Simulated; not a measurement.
# Dy4As4Te4, a composed functional: a self-consistent calculation at fixed positions

Program: an electronic-structure code (development build), plane waves with its own PAW datasets. The cell matches entry 4321153 of the Crystallography Open Database, at 0.968 times its volume per atom.

## Input

Lengths are in Å, energies in eV and positions fractional. Keys for the starting density, mixing and convergence are left out.

```yaml
crystal:
  lattice:
    - [7.41347674, 0.0, 0.0]
    - [0.0, 3.98077124, 0.0]
    - [0.0, 0.0, 9.72176225]
  atoms:
    - { symbol: Dy, position: [0.22995, 0.25, 0.34109], spin: 5.0 }
    - { symbol: Dy, position: [0.27005, 0.75, 0.84109], spin: 5.0 }
    - { symbol: Dy, position: [0.72995, 0.25, 0.15891], spin: 5.0 }
    - { symbol: Dy, position: [0.77005, 0.75, 0.65891], spin: 5.0 }
    - { symbol: As, position: [0.09664, 0.25, 0.03949] }
    - { symbol: As, position: [0.40336, 0.75, 0.53949] }
    - { symbol: As, position: [0.59664, 0.25, 0.46051] }
    - { symbol: As, position: [0.90336, 0.75, 0.96051] }
    - { symbol: Te, position: [0.08512, 0.25, 0.64832] }
    - { symbol: Te, position: [0.41488, 0.75, 0.14832] }
    - { symbol: Te, position: [0.58512, 0.25, 0.85168] }
    - { symbol: Te, position: [0.91488, 0.75, 0.35168] }
kpoints:
  mp_grid: { grid: [3, 5, 2], shift: [0.5, 0.0, 0.5] }
magnetization:
  spin_polarized: true
scf:
  occupations: { method: fermi_dirac }
  lower_state_search: "off"
hamiltonian:
  pseudopotentials: { kind: paw }
  xc:
    exchange: { pbe: { weight: 1.0, kappa: 0.679, mu: 0.1442 } }
    correlation: { pbe: 1.0 }
basis:
  ecutwfc: 420
```

## Result

- Free energy: -88955.5668 eV per cell, -7412.9639 eV per atom (its zero depends on the PAW datasets)
- Energy extrapolated to zero smearing: -88955.2007 eV per cell
- Valence electrons: 204
- k-points at the start of the run: 6
- Spin: collinear

Electrons near each atom are the smooth valence density's integral over a sphere (radii in Å: Dy 1.40, As 1.40, Te 1.40). The spheres may overlap, only waves up to 11 Å⁻¹ are summed, and the values aren't ionic charges. The spin moments are the program's own, from other spheres that don't overlap.

| Atom | Electrons | Spin moment, μB |
|---|---|---|
| Dy 1 | 17.83 | 4.78 |
| Dy 2 | 17.83 | 4.78 |
| Dy 3 | 17.83 | 4.78 |
| Dy 4 | 17.83 | 4.78 |
| As 5 | 14.05 | 0.00 |
| As 6 | 14.05 | 0.00 |
| As 7 | 14.05 | 0.00 |
| As 8 | 14.05 | 0.00 |
| Te 9 | 14.23 | 0.01 |
| Te 10 | 14.23 | 0.01 |
| Te 11 | 14.23 | 0.01 |
| Te 12 | 14.23 | 0.01 |

Long-wave Fourier components of the smooth valence density, as its integral over the cell times exp(-iG·r), in electrons:

| h k l | d, Å | Re | Im |
|---|---|---|---|
| 1 0 1 | 5.895 | 9.59 | 0.00 |
| 1 0 -1 | 5.895 | 9.59 | 0.00 |
| 0 0 2 | 4.861 | 2.76 | 0.00 |
| 1 0 2 | 4.065 | 18.7 | 0.00 |
| 1 0 -2 | 4.065 | -18.7 | 0.00 |
| 2 0 0 | 3.707 | -18.4 | 0.00 |
| 0 1 1 | 3.684 | -23.8 | 0.00 |
| 0 1 -1 | 3.684 | 23.8 | 0.00 |
| 2 0 1 | 3.463 | 8.20 | 0.00 |
| 2 0 -1 | 3.463 | -8.20 | 0.00 |
| 1 1 1 | 3.299 | 17.4 | 0.00 |
| 1 1 -1 | 3.299 | 17.4 | 0.00 |
| 1 -1 1 | 3.299 | -17.4 | 0.00 |
| 1 -1 -1 | 3.299 | -17.4 | 0.00 |

This state isn't known to be the ground state. An open f shell has many self-consistent states, and a run often ends in a higher one.
